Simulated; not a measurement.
# Ge3LaHf, a composed functional: a self-consistent calculation at fixed positions

Program: an electronic-structure code (development build), plane waves with its own PAW datasets. The cell is a known structure type with other elements put in, then strained and with its atoms displaced. It was generated, and needn't be a real material.

## Input

Lengths are in Å, energies in eV and positions fractional. Keys for the starting density, mixing and convergence are left out.

```yaml
crystal:
  lattice:
    - [-0.072539, 4.406018, 0.020038]
    - [4.670276, -0.072539, -0.164606]
    - [2.485584, 2.14401, -5.018385]
  atoms:
    - { symbol: Ge, position: [0.787109, 0.776996, 0.453876] }
    - { symbol: La, position: [0.315146, 0.32798, 0.340051] }
    - { symbol: Ge, position: [0.598044, 0.094859, 0.805297] }
    - { symbol: Ge, position: [0.084485, 0.605596, 0.797751] }
    - { symbol: Hf, position: [0.012, 0.02675, 0.004345] }
kpoints:
  mp_grid: { grid: [3, 3, 2], shift: [0, 0, 0] }
magnetization:
  spin_polarized: false
scf:
  occupations: { method: fermi_dirac, width: 0.0138 }
hamiltonian:
  pseudopotentials: { kind: paw }
  xc:
    exchange: pbe
    correlation: pbe
    exx: { coeff: 0.305, omega: 0.312 }
basis:
  ecutwfc: 420
```

## Result

The hybrid ran on the mesh above. Its free energy and density were then corrected to a 5×5×4 mesh, by adding the change that a PBE run showed between the two meshes.

- Free energy: -34864.4949 eV per cell, -6972.8990 eV per atom (its zero depends on the PAW datasets)
- Valence electrons: 79
- k-points at the start of the run: 10
- Spin: not polarised

Electrons near each atom are the smooth valence density's integral over a sphere (radii in Å: Ge 1.40, La 1.40, Hf 1.40). The spheres may overlap, only waves up to 11 Å⁻¹ are summed, and the values aren't ionic charges.

| Atom | Electrons |
|---|---|
| Ge 1 | 13.27 |
| La 2 | 8.21 |
| Ge 3 | 13.29 |
| Ge 4 | 13.20 |
| Hf 5 | 24.69 |

Long-wave Fourier components of the smooth valence density, as its integral over the cell times exp(-iG·r), in electrons:

| h k l | d, Å | Re | Im |
|---|---|---|---|
| 0 0 1 | 4.936 | 14.3 | 12.6 |
| 0 1 1 | 4.337 | 18.8 | -9.65 |
| 0 1 0 | 4.100 | 19.9 | 2.82 |
| 1 0 0 | 4.033 | 21.2 | 4.60 |
| 1 0 1 | 4.011 | 16.8 | -7.13 |
| 1 -1 0 | 3.252 | 12.6 | 0.28 |
| 1 1 1 | 3.151 | 11.5 | -6.37 |
| 1 -1 -1 | 2.789 | -1.19 | 25.2 |
| 0 1 2 | 2.785 | 16.0 | 4.71 |
| 1 1 2 | 2.711 | 0.08 | -26.8 |
| 1 -1 1 | 2.648 | 0.94 | -20.9 |
| 1 0 -1 | 2.646 | 14.6 | -8.11 |
| 1 0 2 | 2.627 | 14.1 | 5.89 |
| 1 1 0 | 2.605 | -1.15 | 18.5 |

This state isn't known to be the ground state.
